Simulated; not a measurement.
# W2I4, a composed functional: a self-consistent calculation at fixed positions

Program: an electronic-structure code (development build), plane waves with its own PAW datasets. The cell is a known structure type with other elements put in, at an estimated volume. It was generated, and needn't be a real material.

## Input

Lengths are in Å, energies in eV and positions fractional. Keys for the starting density, mixing and convergence are left out.

```yaml
crystal:
  lattice:
    - [7.264974, 0.0, 0.0]
    - [0.0, 7.264974, 0.0]
    - [0.0, 0.0, 4.140736]
  atoms:
    - { symbol: W, position: [0.0, 0.0, 0.0] }
    - { symbol: W, position: [0.5, 0.5, 0.5] }
    - { symbol: I, position: [0.3, 0.3, 0.0] }
    - { symbol: I, position: [0.2, 0.8, 0.5] }
    - { symbol: I, position: [0.7, 0.7, 0.0] }
    - { symbol: I, position: [0.8, 0.2, 0.5] }
kpoints:
  mp_grid: { grid: [2, 2, 3], shift: [0, 0, 0] }
magnetization:
  spin_polarized: false
scf:
  occupations: { method: cold, width: 0.0353 }
hamiltonian:
  pseudopotentials: { kind: paw }
  xc: { preset: r2scan0, exx: 0.15 }
basis:
  ecutwfc: 500
```

## Result

The hybrid ran on the mesh above. Its free energy and density were then corrected to a 3×3×4 mesh, by adding the change that an r2SCAN run showed between the two meshes.

- Free energy: -50895.0363 eV per cell, -8482.5060 eV per atom (its zero depends on the PAW datasets)
- Valence electrons: 96
- k-points at the start of the run: 6
- Spin: not polarised

Electrons near each atom are the smooth valence density's integral over a sphere (radii in Å: W 1.40, I 1.40). The spheres may overlap, only waves up to 11 Å⁻¹ are summed, and the values aren't ionic charges.

| Atom | Electrons |
|---|---|
| W 1 | 11.98 |
| W 2 | 11.98 |
| I 3 | 15.07 |
| I 4 | 15.07 |
| I 5 | 15.07 |
| I 6 | 15.07 |

Long-wave Fourier components of the smooth valence density, as its integral over the cell times exp(-iG·r), in electrons:

| h k l | d, Å | Re | Im |
|---|---|---|---|
| 1 1 0 | 5.137 | 27.0 | 0.00 |
| 1 -1 0 | 5.137 | 27.0 | 0.00 |
| 0 2 0 | 3.632 | -20.0 | 0.00 |
| 2 0 0 | 3.632 | -20.0 | 0.00 |
| 0 1 1 | 3.597 | 2.93 | 0.00 |
| 0 1 -1 | 3.597 | 2.93 | 0.00 |
| 1 0 1 | 3.597 | 2.93 | 0.00 |
| 1 0 -1 | 3.597 | 2.93 | 0.00 |
| 1 2 0 | 3.249 | 24.0 | 0.00 |
| 1 -2 0 | 3.249 | -24.0 | 0.00 |
| 2 1 0 | 3.249 | 24.0 | 0.00 |
| 2 -1 0 | 3.249 | -24.0 | 0.00 |
| 1 1 1 | 3.224 | -38.6 | 0.00 |
| 1 1 -1 | 3.224 | -38.6 | 0.00 |

This state isn't known to be the ground state.
